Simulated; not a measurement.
# Cr4P4O4Cu2Ag2, a composed functional: a self-consistent calculation at fixed positions

Program: an electronic-structure code (development build), plane waves with its own PAW datasets. The cell is a stack of two films. It was generated, and needn't be a real material.

## Input

Lengths are in Å, energies in eV and positions fractional. Keys for the starting density, mixing and convergence are left out.

```yaml
crystal:
  lattice:
    - [5.669249, 0.111179, 0.114772]
    - [0.058761, 3.03376, -0.015593]
    - [0.252285, -0.064852, 12.178267]
  atoms:
    - { symbol: Cr, position: [0.511335, 0.893184, 0.325186] }
    - { symbol: Cr, position: [0.452622, 0.422112, 0.149502] }
    - { symbol: Cr, position: [0.96604, 0.461465, 0.08738] }
    - { symbol: Cr, position: [0.979004, 0.924838, 0.422639] }
    - { symbol: P, position: [0.656201, 0.887496, 0.055133] }
    - { symbol: P, position: [0.276875, 0.495484, 0.413428] }
    - { symbol: P, position: [0.77309, 0.41055, 0.319593] }
    - { symbol: P, position: [0.15218, 0.935732, 0.180245] }
    - { symbol: O, position: [0.721967, 0.304903, 0.545324] }
    - { symbol: O, position: [0.889413, 0.759662, 0.910941] }
    - { symbol: O, position: [0.995975, 0.232126, 0.686815] }
    - { symbol: O, position: [0.56239, 0.749274, 0.778833] }
    - { symbol: Cu, position: [0.804039, 0.738648, 0.626038] }
    - { symbol: Cu, position: [0.697969, 0.224618, 0.827615] }
    - { symbol: Ag, position: [0.221264, 0.79692, 0.848466] }
    - { symbol: Ag, position: [0.358329, 0.272876, 0.616179] }
kpoints:
  mp_grid: { grid: [3, 6, 2], shift: [0.5, 0.5, 0.0] }
magnetization:
  spin_polarized: false
scf:
  occupations: { method: fermi_dirac, width: 0.1152 }
  lower_state_search: "off"
hamiltonian:
  pseudopotentials: { kind: paw }
  xc: { exchange: { rpw86: 0.44, slater: 0.56 }, correlation: pbe }
basis:
  ecutwfc: 420
```

## Result

- Free energy: -46717.6654 eV per cell, -2919.8541 eV per atom (its zero depends on the PAW datasets)
- Energy extrapolated to zero smearing: -46717.3401 eV per cell
- Valence electrons: 176
- k-points at the start of the run: 18
- Spin: not polarised

Electrons near each atom are the smooth valence density's integral over a sphere (radii in Å: Cr 1.40, P 1.39, O 0.95, Cu 1.40, Ag 1.40). The spheres may overlap, only waves up to 11 Å⁻¹ are summed, and the values aren't ionic charges.

| Atom | Electrons |
|---|---|
| Cr 1 | 14.32 |
| Cr 2 | 14.03 |
| Cr 3 | 13.84 |
| Cr 4 | 13.80 |
| P 5 | 4.96 |
| P 6 | 5.13 |
| P 7 | 5.21 |
| P 8 | 5.05 |
| O 9 | 5.62 |
| O 10 | 5.54 |
| O 11 | 5.50 |
| O 12 | 5.68 |
| Cu 13 | 19.42 |
| Cu 14 | 19.32 |
| Ag 15 | 18.14 |
| Ag 16 | 17.99 |

Long-wave Fourier components of the smooth valence density, as its integral over the cell times exp(-iG·r), in electrons:

| h k l | d, Å | Re | Im |
|---|---|---|---|
| 0 0 1 | 12.170 | -7.47 | 24.0 |
| 0 0 2 | 6.085 | -14.5 | -5.51 |
| 1 0 0 | 5.662 | -3.49 | 16.1 |
| 1 0 1 | 5.217 | -8.30 | -0.41 |
| 1 0 -1 | 5.055 | 11.6 | -7.93 |
| 1 0 2 | 4.233 | 22.1 | 2.18 |
| 1 0 -2 | 4.062 | 19.3 | -0.12 |
| 0 0 3 | 4.057 | -12.0 | 0.78 |
| 1 0 3 | 3.364 | 4.56 | -7.54 |
| 1 0 -3 | 3.235 | 3.02 | 19.4 |
| 0 0 4 | 3.042 | -61.4 | -25.6 |
| 0 1 0 | 3.032 | 0.30 | 4.47 |
| 0 1 -1 | 2.950 | -14.6 | -4.26 |
| 0 1 1 | 2.934 | -10.3 | 4.70 |

This state isn't known to be the ground state.
